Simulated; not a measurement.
# Cu4Tb4Si4, PBE: a self-consistent calculation at fixed positions

Program: an electronic-structure code (development build), plane waves with its own PAW datasets. The cell is a known structure type with other elements put in, at an estimated volume. It was generated, and needn't be a real material.

## Input

Lengths are in Å, energies in eV and positions fractional. Keys for the starting density, mixing and convergence are left out.

```yaml
crystal:
  lattice:
    - [0.0, 7.27839523, 0.0]
    - [-2.10109479, 3.63919761, 7.01993688]
    - [2.10109479, 3.63919761, 7.01993688]
  atoms:
    - { symbol: Cu, position: [0.4774, 0.856, 0.8559] }
    - { symbol: Cu, position: [0.9774, 0.356, 0.3559] }
    - { symbol: Cu, position: [0.0607, 0.606, 0.6059] }
    - { symbol: Cu, position: [0.5607, 0.106, 0.1059] }
    - { symbol: Tb, position: [0.0, 0.0, 0.0] }
    - { symbol: Tb, position: [0.5, 0.5, 0.5] }
    - { symbol: Tb, position: [0.25, 0.75, 0.75] }
    - { symbol: Tb, position: [0.75, 0.25, 0.25] }
    - { symbol: Si, position: [0.19575, 0.13765, 0.13755] }
    - { symbol: Si, position: [0.69575, 0.63765, 0.63755] }
    - { symbol: Si, position: [0.27905, 0.38765, 0.38755] }
    - { symbol: Si, position: [0.77905, 0.88765, 0.88755] }
kpoints:
  mp_grid: { grid: [3, 5, 5], shift: [0.0, 0.5, 0.5] }
magnetization:
  spin_polarized: true
scf:
  occupations: { method: fermi_dirac, width: 0.0226 }
hamiltonian:
  pseudopotentials: { kind: paw }
  xc: pbe
basis:
  ecutwfc: 420
```

## Result

- Free energy: -68826.1716 eV per cell, -5735.5143 eV per atom (its zero depends on the PAW datasets)
- Energy extrapolated to zero smearing: -68826.1670 eV per cell
- Valence electrons: 168
- k-points at the start of the run: 38
- Spin: collinear
- Total spin moment of the cell: about 24.0 μB

Electrons near each atom are the smooth valence density's integral over a sphere (radii in Å: Cu 1.40, Tb 1.40, Si 1.40). The spheres may overlap, only waves up to 11 Å⁻¹ are summed, and the values aren't ionic charges. The spin moments are the program's own, from other spheres that don't overlap.

| Atom | Electrons | Spin moment, μB |
|---|---|---|
| Cu 1 | 18.79 | 0.02 |
| Cu 2 | 18.79 | 0.02 |
| Cu 3 | 18.79 | 0.02 |
| Cu 4 | 18.79 | 0.02 |
| Tb 5 | 16.84 | 5.91 |
| Tb 6 | 16.84 | 5.91 |
| Tb 7 | 16.84 | 5.91 |
| Tb 8 | 16.84 | 5.91 |
| Si 9 | 3.47 | -0.01 |
| Si 10 | 3.47 | -0.01 |
| Si 11 | 3.47 | -0.01 |
| Si 12 | 3.47 | -0.01 |

Long-wave Fourier components of the smooth valence density, as the integral over the cell of the density times exp(-iG·r), in electrons:

| h k l | d, Å | Re | Im |
|---|---|---|---|
| 1 0 1 | 3.639 | 17.7 | -0.01 |
| 1 1 0 | 3.639 | 17.7 | 0.01 |
| 2 1 1 | 3.639 | 17.7 | 0.00 |
| 0 2 2 | 3.510 | -9.75 | -26.6 |
| 1 1 2 | 3.231 | 46.0 | 13.2 |
| 1 -1 0 | 3.231 | -46.0 | 13.2 |
| 1 2 1 | 3.231 | 46.0 | 13.2 |
| 1 0 -1 | 3.231 | -46.0 | 13.2 |
| 2 0 0 | 3.231 | 46.0 | -13.2 |
| 2 2 2 | 3.231 | -46.0 | -13.2 |
| 1 2 3 | 2.526 | 64.2 | 11.8 |
| 1 3 2 | 2.526 | 64.2 | 11.8 |
| 1 -2 -1 | 2.526 | 64.2 | -11.8 |
| 1 -1 -2 | 2.526 | 64.2 | -11.8 |

This state isn't known to be the ground state. An open f shell has many self-consistent states, and a run often ends in a higher one.
